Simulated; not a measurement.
# Ga6Mg6Nd6B, a composed functional: a self-consistent calculation at fixed positions

Program: an electronic-structure code (development build), plane waves with its own PAW datasets. The cell is a crystal's, with a point defect. It was generated, and needn't be a real material.

## Input

Lengths are in Å, energies in eV and positions fractional. Keys for the starting density, mixing and convergence are left out.

```yaml
crystal:
  lattice:
    - [3.84004, 6.781105, -0.024934]
    - [-3.630976, 6.660403, -0.059775]
    - [0.042217, -0.059261, 9.400296]
  atoms:
    - { symbol: Ga, position: [0.653338, 0.677335, 0.250688] }
    - { symbol: Ga, position: [0.673155, 0.662548, 0.74679] }
    - { symbol: Ga, position: [0.326048, 0.352191, 0.23555] }
    - { symbol: Ga, position: [0.331673, 0.331977, 0.761205] }
    - { symbol: Mg, position: [0.759371, 0.24839, 0.251731] }
    - { symbol: Mg, position: [0.750475, 0.238489, 0.756314] }
    - { symbol: Mg, position: [0.255511, 0.002882, 0.252077] }
    - { symbol: Mg, position: [0.234895, 0.00127, 0.751769] }
    - { symbol: Mg, position: [0.011381, 0.73765, 0.25379] }
    - { symbol: Mg, position: [0.006879, 0.753784, 0.749391] }
    - { symbol: Ga, position: [0.998038, 0.002601, 0.997288] }
    - { symbol: Ga, position: [0.012633, 0.980501, 0.493291] }
    - { symbol: Nd, position: [0.41794, 0.58341, 0.010749] }
    - { symbol: Nd, position: [0.4331, 0.583926, 0.51823] }
    - { symbol: Nd, position: [0.57229, 0.005913, 0.008871] }
    - { symbol: Nd, position: [0.592785, 0.966856, 0.504006] }
    - { symbol: Nd, position: [0.994931, 0.429265, 0.994343] }
    - { symbol: Nd, position: [0.028307, 0.40987, 0.49554] }
    - { symbol: B, position: [0.798518, 0.214717, 0.465442] }
kpoints:
  mp_grid: { grid: [3, 3, 2], shift: [0.5, 0.0, 0.0] }
magnetization:
  spin_polarized: false
scf:
  occupations: { method: fermi_dirac }
  lower_state_search: "off"
hamiltonian:
  pseudopotentials: { kind: paw }
  xc:
    exchange: { pbe: { weight: 1.0, kappa: 0.835, mu: 0.2596 } }
    correlation: pbe
basis:
  ecutwfc: 420
```

## Result

- Free energy: -78783.2198 eV per cell, -4146.4853 eV per atom (its zero depends on the PAW datasets)
- Energy extrapolated to zero smearing: -78781.2835 eV per cell
- Valence electrons: 225
- k-points at the start of the run: 10
- Spin: not polarised

Electrons near each atom are the smooth valence density's integral over a sphere (radii in Å: Ga 1.40, Mg 1.40, Nd 1.40, B 1.15). The spheres may overlap, only waves up to 11 Å⁻¹ are summed, and the values aren't ionic charges.

| Atom | Electrons |
|---|---|
| Ga 1 | 12.01 |
| Ga 2 | 11.99 |
| Ga 3 | 12.01 |
| Ga 4 | 11.98 |
| Mg 5 | 9.11 |
| Mg 6 | 8.89 |
| Mg 7 | 8.89 |
| Mg 8 | 8.89 |
| Mg 9 | 8.93 |
| Mg 10 | 8.90 |
| Ga 11 | 11.94 |
| Ga 12 | 12.56 |
| Nd 13 | 11.50 |
| Nd 14 | 11.49 |
| Nd 15 | 11.49 |
| Nd 16 | 11.48 |
| Nd 17 | 11.49 |
| Nd 18 | 11.47 |
| B 19 | 3.07 |

Long-wave Fourier components of the smooth valence density, as its integral over the cell times exp(-iG·r), in electrons:

| h k l | d, Å | Re | Im |
|---|---|---|---|
| 0 0 1 | 9.399 | -1.05 | -0.61 |
| 1 1 0 | 6.718 | 3.14 | -0.61 |
| 1 0 0 | 6.617 | 2.18 | -0.56 |
| 0 1 0 | 6.441 | 0.72 | 1.77 |
| 1 1 -1 | 5.499 | -1.47 | 2.24 |
| 1 1 1 | 5.433 | -2.24 | 3.17 |
| 1 0 1 | 5.416 | -2.21 | -1.79 |
| 1 0 -1 | 5.406 | -1.17 | -3.79 |
| 0 1 -1 | 5.349 | -2.09 | -3.44 |
| 0 1 1 | 5.278 | -1.34 | -2.51 |
| 0 0 2 | 4.700 | -11.3 | -0.82 |
| 2 1 0 | 3.896 | 27.5 | 6.03 |
| 1 1 -2 | 3.874 | 10.9 | -1.24 |
| 1 0 2 | 3.835 | 10.1 | 9.04 |

This state isn't known to be the ground state.
